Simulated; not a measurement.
# Be4F8Rb4, PBE: a self-consistent calculation at fixed positions

Program: an electronic-structure code (development build), plane waves with its own PAW datasets. The cell is a known structure type with other elements put in, then strained and with its atoms displaced. It was generated, and needn't be a real material.

## Input

Lengths are in Å, energies in eV and positions fractional. Keys for the starting density, mixing and convergence are left out.

```yaml
crystal:
  lattice:
    - [5.7549, 0.035345, -0.016283]
    - [2.84362, -5.534762, -0.120187]
    - [0.685947, -0.153169, -7.846863]
  atoms:
    - { symbol: Be, position: [0.393724, 0.603855, 0.630275] }
    - { symbol: Be, position: [0.013493, 0.565254, 0.848257] }
    - { symbol: Be, position: [0.556101, 0.410246, 0.347223] }
    - { symbol: Be, position: [0.033508, 0.386437, 0.156543] }
    - { symbol: F, position: [0.68667, 0.640186, 0.744768] }
    - { symbol: F, position: [0.309407, 0.386601, 0.267528] }
    - { symbol: Rb, position: [0.70955, 0.150468, 0.929709] }
    - { symbol: Rb, position: [0.148288, 0.14539, 0.571811] }
    - { symbol: Rb, position: [0.318813, 0.799777, 0.060235] }
    - { symbol: Rb, position: [0.824556, 0.820031, 0.420773] }
    - { symbol: F, position: [0.09581, 0.794916, 0.773935] }
    - { symbol: F, position: [0.901219, 0.219492, 0.244343] }
    - { symbol: F, position: [0.572445, 0.263721, 0.596059] }
    - { symbol: F, position: [0.116901, 0.292015, 0.910796] }
    - { symbol: F, position: [0.384642, 0.751663, 0.41587] }
    - { symbol: F, position: [0.900552, 0.699027, 0.074725] }
kpoints:
  mp_grid: { grid: [4, 3, 3], shift: [0.0, 0.5, 0.5] }
magnetization:
  spin_polarized: false
scf:
  occupations: { method: fermi_dirac }
  lower_state_search: "off"
hamiltonian:
  pseudopotentials: { kind: paw }
  xc: pbe
basis:
  ecutwfc: 420
```

## Result

- Free energy: -19914.2024 eV per cell, -1244.6376 eV per atom (its zero depends on the PAW datasets)
- Energy extrapolated to zero smearing: -19914.1656 eV per cell
- Valence electrons: 100
- k-points at the start of the run: 19
- Spin: not polarised

Electrons near each atom are the smooth valence density's integral over a sphere (radii in Å: Be 1.31, F 0.96, Rb 1.40). The spheres may overlap, only waves up to 11 Å⁻¹ are summed, and the values aren't ionic charges.

| Atom | Electrons |
|---|---|
| Be 1 | 1.87 |
| Be 2 | 2.92 |
| Be 3 | 2.20 |
| Be 4 | 2.56 |
| F 5 | 6.66 |
| F 6 | 6.72 |
| Rb 7 | 7.52 |
| Rb 8 | 7.52 |
| Rb 9 | 7.52 |
| Rb 10 | 7.51 |
| F 11 | 6.74 |
| F 12 | 6.73 |
| F 13 | 6.67 |
| F 14 | 6.74 |
| F 15 | 6.70 |
| F 16 | 6.71 |

Long-wave Fourier components of the smooth valence density, as its integral over the cell times exp(-iG·r), in electrons:

| h k l | d, Å | Re | Im |
|---|---|---|---|
| 0 0 1 | 7.840 | 0.74 | 0.95 |
| 0 1 0 | 5.549 | -1.54 | 2.05 |
| 1 0 0 | 5.125 | 7.84 | -1.60 |
| 1 1 0 | 5.060 | 4.95 | 0.70 |
| 0 1 1 | 4.618 | -3.37 | 3.23 |
| 1 1 1 | 4.455 | -2.15 | 0.97 |
| 0 1 -1 | 4.446 | -1.18 | -0.98 |
| 1 0 1 | 4.418 | 7.95 | 0.92 |
| 1 0 -1 | 4.173 | 14.3 | 0.98 |
| 1 1 -1 | 4.073 | -5.45 | 1.68 |
| 0 0 2 | 3.920 | 0.34 | 3.13 |
| 0 1 2 | 3.264 | 7.29 | 2.90 |
| 1 1 2 | 3.257 | -4.43 | -1.01 |
| 1 0 2 | 3.212 | -2.28 | 0.62 |

This state isn't known to be the ground state.
